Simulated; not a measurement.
# Ni2C2O6Cl4Be2, a composed functional: a self-consistent calculation at fixed positions

Program: an electronic-structure code (development build), plane waves with its own PAW datasets. The cell is a stack of two films. It was generated, and needn't be a real material.

## Input

Lengths are in Å, energies in eV and positions fractional. Keys for the starting density, mixing and convergence are left out.

```yaml
crystal:
  lattice:
    - [6.006155, 0.16023, -0.016966]
    - [-1.987742, 4.504525, 0.050236]
    - [-0.02602, 0.089244, 8.915237]
  atoms:
    - { symbol: Ni, position: [0.31242, 0.37007, 0.232072] }
    - { symbol: Ni, position: [0.695396, 0.059265, 0.056684] }
    - { symbol: C, position: [0.003945, 0.725254, 0.149734] }
    - { symbol: C, position: [0.621011, 0.021613, 0.335716] }
    - { symbol: O, position: [0.960099, 0.562574, 0.040232] }
    - { symbol: O, position: [0.011028, 0.025052, 0.160836] }
    - { symbol: O, position: [0.079908, 0.631604, 0.255464] }
    - { symbol: O, position: [0.476021, 0.613918, 0.068515] }
    - { symbol: O, position: [0.617188, 0.745551, 0.337229] }
    - { symbol: O, position: [0.568947, 0.145972, 0.229252] }
    - { symbol: Cl, position: [0.455108, 0.015397, 0.751278] }
    - { symbol: Cl, position: [0.933009, 0.728139, 0.64785] }
    - { symbol: Cl, position: [0.112183, 0.329663, 0.879378] }
    - { symbol: Cl, position: [0.276287, 0.42542, 0.516838] }
    - { symbol: Be, position: [0.193327, 0.107489, 0.70951] }
    - { symbol: Be, position: [0.190834, 0.637623, 0.707651] }
kpoints:
  mp_grid: { grid: [3, 4, 2], shift: [0.0, 0.0, 0.0] }
magnetization:
  spin_polarized: false
scf:
  occupations: { method: gaussian, width: 0.0219 }
  lower_state_search: "off"
hamiltonian:
  pseudopotentials: { kind: paw }
  xc:
    exchange: { pbe: { weight: 1.0, kappa: 1.005, mu: 0.1725 } }
    correlation: lyp
basis:
  ecutwfc: 420
```

## Result

- Free energy: -19996.2219 eV per cell, -1249.7639 eV per atom (its zero depends on the PAW datasets)
- Energy extrapolated to zero smearing: -19996.2200 eV per cell
- Valence electrons: 112
- k-points at the start of the run: 14
- Spin: not polarised

Electrons near each atom are the smooth valence density's integral over a sphere (radii in Å: Ni 1.38, C 1.06, O 0.95, Cl 1.28, Be 1.31). The spheres may overlap, only waves up to 11 Å⁻¹ are summed, and the values aren't ionic charges.

| Atom | Electrons |
|---|---|
| Ni 1 | 17.38 |
| Ni 2 | 17.40 |
| C 3 | 5.97 |
| C 4 | 5.01 |
| O 5 | 5.98 |
| O 6 | 5.69 |
| O 7 | 6.01 |
| O 8 | 5.43 |
| O 9 | 5.70 |
| O 10 | 6.00 |
| Cl 11 | 6.40 |
| Cl 12 | 6.38 |
| Cl 13 | 6.33 |
| Cl 14 | 6.27 |
| Be 15 | 2.83 |
| Be 16 | 2.86 |

Long-wave Fourier components of the smooth valence density, as its integral over the cell times exp(-iG·r), in electrons:

| h k l | d, Å | Re | Im |
|---|---|---|---|
| 0 0 1 | 8.914 | 23.5 | -34.6 |
| 1 0 0 | 5.560 | -5.47 | -5.04 |
| 1 0 1 | 4.723 | 1.65 | 21.2 |
| 1 0 -1 | 4.712 | 2.59 | 2.54 |
| 0 1 0 | 4.555 | -0.64 | -6.84 |
| 0 0 2 | 4.457 | -15.4 | -23.1 |
| 1 -1 0 | 4.445 | 0.64 | 19.1 |
| 0 1 1 | 4.090 | 2.50 | -2.36 |
| 0 1 -1 | 4.024 | 14.4 | -11.9 |
| 1 -1 -1 | 4.006 | -21.0 | 18.9 |
| 1 -1 1 | 3.951 | 0.82 | 0.80 |
| 1 0 2 | 3.482 | 8.73 | 15.1 |
| 1 0 -2 | 3.473 | -0.57 | 24.3 |
| 0 1 2 | 3.218 | 4.03 | -0.36 |

This state isn't known to be the ground state.
